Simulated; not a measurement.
# Br2Se2, a composed functional: a self-consistent calculation at fixed positions

Program: an electronic-structure code (development build), plane waves with its own PAW datasets. The cell is a known structure type with other elements put in, at an estimated volume. It was generated, and needn't be a real material.

## Input

Lengths are in Å, energies in eV and positions fractional. Keys for the starting density, mixing and convergence are left out.

```yaml
crystal:
  lattice:
    - [0.0, 4.601388, 0.0]
    - [4.601388, 0.0, 0.0]
    - [2.300694, 2.300694, -5.443105]
  atoms:
    - { symbol: Br, position: [0.117, 0.117, 0.766] }
    - { symbol: Br, position: [0.883, 0.883, 0.234] }
    - { symbol: Se, position: [0.353, 0.353, 0.294] }
    - { symbol: Se, position: [0.647, 0.647, 0.706] }
kpoints:
  mp_grid: { grid: [3, 3, 2], shift: [0, 0, 0] }
magnetization:
  spin_polarized: false
scf:
  occupations: { method: fermi_dirac }
hamiltonian:
  pseudopotentials: { kind: paw }
  xc:
    exchange: pbe
    correlation: pbe
    exx: [{ coeff: 0.193, omega: 0.994 }, { coeff: 0.126 }]
basis:
  ecutwfc: 420
```

## Result

The hybrid ran on the mesh above. Its free energy and density were then corrected to a 4×4×4 mesh, by adding the change that a PBE run showed between the two meshes.

- Free energy: -16505.6001 eV per cell, -4126.4000 eV per atom (its zero depends on the PAW datasets)
- Valence electrons: 46
- k-points at the start of the run: 8
- Spin: not polarised

Electrons near each atom are the smooth valence density's integral over a sphere (radii in Å: Br 1.40, Se 1.40). The spheres may overlap, only waves up to 11 Å⁻¹ are summed, and the values aren't ionic charges.

| Atom | Electrons |
|---|---|
| Br 1 | 5.96 |
| Br 2 | 5.96 |
| Se 3 | 14.60 |
| Se 4 | 14.60 |

Long-wave Fourier components of the smooth valence density, as its integral over the cell times exp(-iG·r), in electrons:

| h k l | d, Å | Re | Im |
|---|---|---|---|
| 0 0 1 | 5.443 | -6.56 | 0.00 |
| 0 1 0 | 4.238 | -9.05 | 0.00 |
| 0 1 1 | 4.238 | -9.05 | 0.00 |
| 1 0 0 | 4.238 | -9.05 | 0.00 |
| 1 0 1 | 4.238 | -9.05 | 0.00 |
| 1 1 1 | 3.254 | 28.8 | 0.00 |
| 1 -1 0 | 3.254 | 28.8 | 0.00 |
| 0 1 2 | 2.849 | 16.5 | 0.00 |
| 0 1 -1 | 2.849 | 16.5 | 0.00 |
| 1 0 2 | 2.849 | 16.5 | 0.00 |
| 1 0 -1 | 2.849 | 16.5 | 0.00 |
| 1 1 0 | 2.793 | -5.15 | 0.00 |
| 1 1 2 | 2.793 | -5.15 | 0.00 |
| 1 -1 1 | 2.793 | -5.15 | 0.00 |

This state isn't known to be the ground state.
